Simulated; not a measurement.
# Zr2Te2Sb2, a composed functional: a self-consistent calculation at fixed positions

Program: an electronic-structure code (development build), plane waves with its own PAW datasets. The cell is a known structure type with other elements put in, at an estimated volume. It was generated, and needn't be a real material.

## Input

Lengths are in Å, energies in eV and positions fractional. Keys for the starting density, mixing and convergence are left out.

```yaml
crystal:
  lattice:
    - [4.014485, 0.0, 0.0]
    - [0.0, 4.014485, 0.0]
    - [0.0, 0.0, 8.906535]
  atoms:
    - { symbol: Zr, position: [0.25, 0.25, 0.24875] }
    - { symbol: Zr, position: [0.75, 0.75, 0.75125] }
    - { symbol: Te, position: [0.75, 0.25, 0.0] }
    - { symbol: Te, position: [0.25, 0.75, 0.0] }
    - { symbol: Sb, position: [0.25, 0.25, 0.61556] }
    - { symbol: Sb, position: [0.75, 0.75, 0.38444] }
kpoints:
  mp_grid: { grid: [5, 5, 2], shift: [0.0, 0.0, 0.5] }
magnetization:
  spin_polarized: false
scf:
  occupations: { method: fermi_dirac }
  lower_state_search: "off"
hamiltonian:
  pseudopotentials: { kind: paw }
  xc: { exchange: { pbe: 0.8, rpw86: 0.2 }, correlation: pbesol }
basis:
  ecutwfc: 420
```

## Result

- Free energy: -35408.4479 eV per cell, -5901.4080 eV per atom (its zero depends on the PAW datasets)
- Energy extrapolated to zero smearing: -35408.4072 eV per cell
- Valence electrons: 86
- k-points at the start of the run: 6
- Spin: not polarised

Electrons near each atom are the smooth valence density's integral over a sphere (radii in Å: Zr 1.40, Te 1.40, Sb 1.40). The spheres may overlap, only waves up to 11 Å⁻¹ are summed, and the values aren't ionic charges.

| Atom | Electrons |
|---|---|
| Zr 1 | 10.01 |
| Zr 2 | 10.01 |
| Te 3 | 14.41 |
| Te 4 | 14.41 |
| Sb 5 | 13.15 |
| Sb 6 | 13.15 |

Long-wave Fourier components of the smooth valence density, as its integral over the cell times exp(-iG·r), in electrons:

| h k l | d, Å | Re | Im |
|---|---|---|---|
| 0 0 1 | 8.906 | 8.95 | 0.00 |
| 0 0 2 | 4.453 | 10.3 | 0.00 |
| 0 1 1 | 3.660 | -0.75 | 0.00 |
| 0 1 -1 | 3.660 | 0.75 | 0.00 |
| 1 0 1 | 3.660 | -0.75 | 0.00 |
| 1 0 -1 | 3.660 | 0.75 | 0.00 |
| 0 1 2 | 2.982 | -17.8 | 0.00 |
| 0 1 -2 | 2.982 | 17.8 | 0.00 |
| 1 0 2 | 2.982 | -17.8 | 0.00 |
| 1 0 -2 | 2.982 | 17.8 | 0.00 |
| 0 0 3 | 2.969 | 28.4 | 0.00 |
| 1 1 0 | 2.839 | -10.0 | 0.00 |
| 1 -1 0 | 2.839 | 10.0 | 0.00 |
| 1 1 1 | 2.705 | 29.1 | 0.00 |

This state isn't known to be the ground state.
